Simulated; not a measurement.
# Mg7S8, r2SCAN: a self-consistent calculation at fixed positions

Program: an electronic-structure code (development build), plane waves with its own PAW datasets. The cell is a crystal's, with a point defect. It was generated, and needn't be a real material.

## Input

Lengths are in Å, energies in eV and positions fractional. Keys for the starting density, mixing and convergence are left out.

```yaml
crystal:
  lattice:
    - [0.0, 5.17974047, 5.17974047]
    - [5.17974047, 0.0, 5.17974047]
    - [5.17974047, 5.17974047, 0.0]
  atoms:
    - { symbol: Mg, position: [0.0, 0.0, 0.5] }
    - { symbol: Mg, position: [0.0, 0.5, 0.0] }
    - { symbol: Mg, position: [0.0, 0.5, 0.5] }
    - { symbol: Mg, position: [0.5, 0.0, 0.0] }
    - { symbol: Mg, position: [0.5, 0.0, 0.5] }
    - { symbol: Mg, position: [0.5, 0.5, 0.0] }
    - { symbol: Mg, position: [0.5, 0.5, 0.5] }
    - { symbol: S, position: [0.25, 0.25, 0.25] }
    - { symbol: S, position: [0.251013983, 0.251013983, 0.748986017], spin: 0.1667 }
    - { symbol: S, position: [0.251013983, 0.748986017, 0.251013983], spin: 0.1667 }
    - { symbol: S, position: [0.251013983, 0.748986017, 0.748986017], spin: 0.1667 }
    - { symbol: S, position: [0.748986017, 0.251013983, 0.251013983], spin: 0.1667 }
    - { symbol: S, position: [0.748986017, 0.251013983, 0.748986017], spin: 0.1667 }
    - { symbol: S, position: [0.748986017, 0.748986017, 0.251013983], spin: 0.1667 }
    - { symbol: S, position: [0.75, 0.75, 0.75] }
kpoints:
  mp_grid: { grid: [3, 3, 3], shift: [0.0, 0.0, 0.0] }
magnetization:
  spin_polarized: true
scf:
  occupations: { method: gaussian, width: 0.054 }
hamiltonian:
  pseudopotentials: { kind: paw }
  xc: r2scan
basis:
  ecutwfc: 500
total_charge: -1
```

## Result

- Free energy: -20746.6795 eV per cell, -1383.1120 eV per atom (its zero depends on the PAW datasets)
- Energy extrapolated to zero smearing: -20746.6705 eV per cell
- Valence electrons: 119
- k-points at the start of the run: 4
- Spin: collinear
- Total spin moment of the cell: about 1.0 μB

Electrons near each atom are the smooth valence density's integral over a sphere (radii in Å: Mg 1.40, S 1.32). The spheres may overlap, only waves up to 11 Å⁻¹ are summed, and the values aren't ionic charges. The spin moments are the program's own, from other spheres that don't overlap.

| Atom | Electrons | Spin moment, μB |
|---|---|---|
| Mg 1 | 8.97 | 0.00 |
| Mg 2 | 8.97 | 0.00 |
| Mg 3 | 8.97 | 0.00 |
| Mg 4 | 8.97 | 0.00 |
| Mg 5 | 8.97 | 0.00 |
| Mg 6 | 8.97 | 0.00 |
| Mg 7 | 9.06 | 0.01 |
| S 8 | 5.55 | 0.02 |
| S 9 | 5.46 | 0.12 |
| S 10 | 5.46 | 0.12 |
| S 11 | 5.46 | 0.12 |
| S 12 | 5.46 | 0.12 |
| S 13 | 5.46 | 0.12 |
| S 14 | 5.46 | 0.12 |
| S 15 | 5.55 | 0.02 |

Long-wave Fourier components of the smooth valence density, as its integral over the cell times exp(-iG·r), in electrons:

| h k l | d, Å | Re | Im |
|---|---|---|---|
| 0 0 1 | 5.981 | -9.00 | 0.00 |
| 0 1 0 | 5.981 | -9.00 | 0.00 |
| 1 0 0 | 5.981 | -9.00 | 0.00 |
| 1 1 1 | 5.981 | -9.00 | 0.00 |
| 0 1 1 | 5.180 | -8.33 | 0.00 |
| 1 0 1 | 5.180 | -8.33 | 0.00 |
| 1 1 0 | 5.180 | -8.33 | 0.00 |
| 0 1 -1 | 3.663 | -7.53 | 0.00 |
| 1 0 -1 | 3.663 | -7.53 | 0.00 |
| 1 1 2 | 3.663 | -7.53 | 0.00 |
| 1 -1 0 | 3.663 | -7.53 | 0.00 |
| 1 2 1 | 3.663 | -7.53 | 0.00 |
| 2 1 1 | 3.663 | -7.53 | 0.00 |
| 0 1 2 | 3.123 | -7.11 | 0.00 |

This state isn't known to be the ground state.
